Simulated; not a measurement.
# GaSb, r2SCAN: a self-consistent calculation at fixed positions

Program: an electronic-structure code (development build), plane waves with its own PAW datasets. The cell is a known structure type with other elements put in, at an estimated volume. It was generated, and needn't be a real material.

## Input

Lengths are in Å, energies in eV and positions fractional. Keys for the starting density, mixing and convergence are left out.

```yaml
crystal:
  lattice:
    - [0.0, 2.998329, 2.998329]
    - [2.998329, 0.0, 2.998329]
    - [2.998329, 2.998329, 0.0]
  atoms:
    - { symbol: Ga, position: [0.0, 0.0, 0.0] }
    - { symbol: Sb, position: [0.25, 0.25, 0.25] }
kpoints:
  mp_grid: { grid: [5, 5, 5], shift: [0.0, 0.0, 0.0] }
magnetization:
  spin_polarized: false
scf:
  occupations: { method: fermi_dirac }
  lower_state_search: "off"
hamiltonian:
  pseudopotentials: { kind: paw }
  xc: r2scan
basis:
  ecutwfc: 500
```

## Result

- Free energy: -10289.7534 eV per cell, -5144.8767 eV per atom (its zero depends on the PAW datasets)
- Energy extrapolated to zero smearing: -10289.7529 eV per cell
- Valence electrons: 28
- k-points at the start of the run: 10
- Spin: not polarised

Electrons near each atom are the smooth valence density's integral over a sphere (radii in Å: Ga 1.40, Sb 1.40). The spheres may overlap, only waves up to 11 Å⁻¹ are summed, and the values aren't ionic charges.

| Atom | Electrons |
|---|---|
| Ga 1 | 12.23 |
| Sb 2 | 13.35 |

Long-wave Fourier components of the smooth valence density, as its integral over the cell times exp(-iG·r), in electrons:

| h k l | d, Å | Re | Im |
|---|---|---|---|
| 0 0 1 | 3.462 | 9.78 | -9.95 |
| 0 1 0 | 3.462 | 9.78 | -9.95 |
| 1 0 0 | 3.462 | 9.78 | -9.95 |
| 1 1 1 | 3.462 | 9.78 | 9.95 |
| 0 1 1 | 2.998 | 0.18 | 0.00 |
| 1 0 1 | 2.998 | 0.18 | 0.00 |
| 1 1 0 | 2.998 | 0.18 | 0.00 |
| 0 1 -1 | 2.120 | 13.5 | 0.00 |
| 1 0 -1 | 2.120 | 13.5 | 0.00 |
| 1 1 2 | 2.120 | 13.5 | 0.00 |
| 1 2 1 | 2.120 | 13.5 | 0.00 |
| 1 -1 0 | 2.120 | 13.5 | 0.00 |
| 2 1 1 | 2.120 | 13.5 | 0.00 |
| 0 1 2 | 1.808 | 6.33 | 5.08 |

This state isn't known to be the ground state.
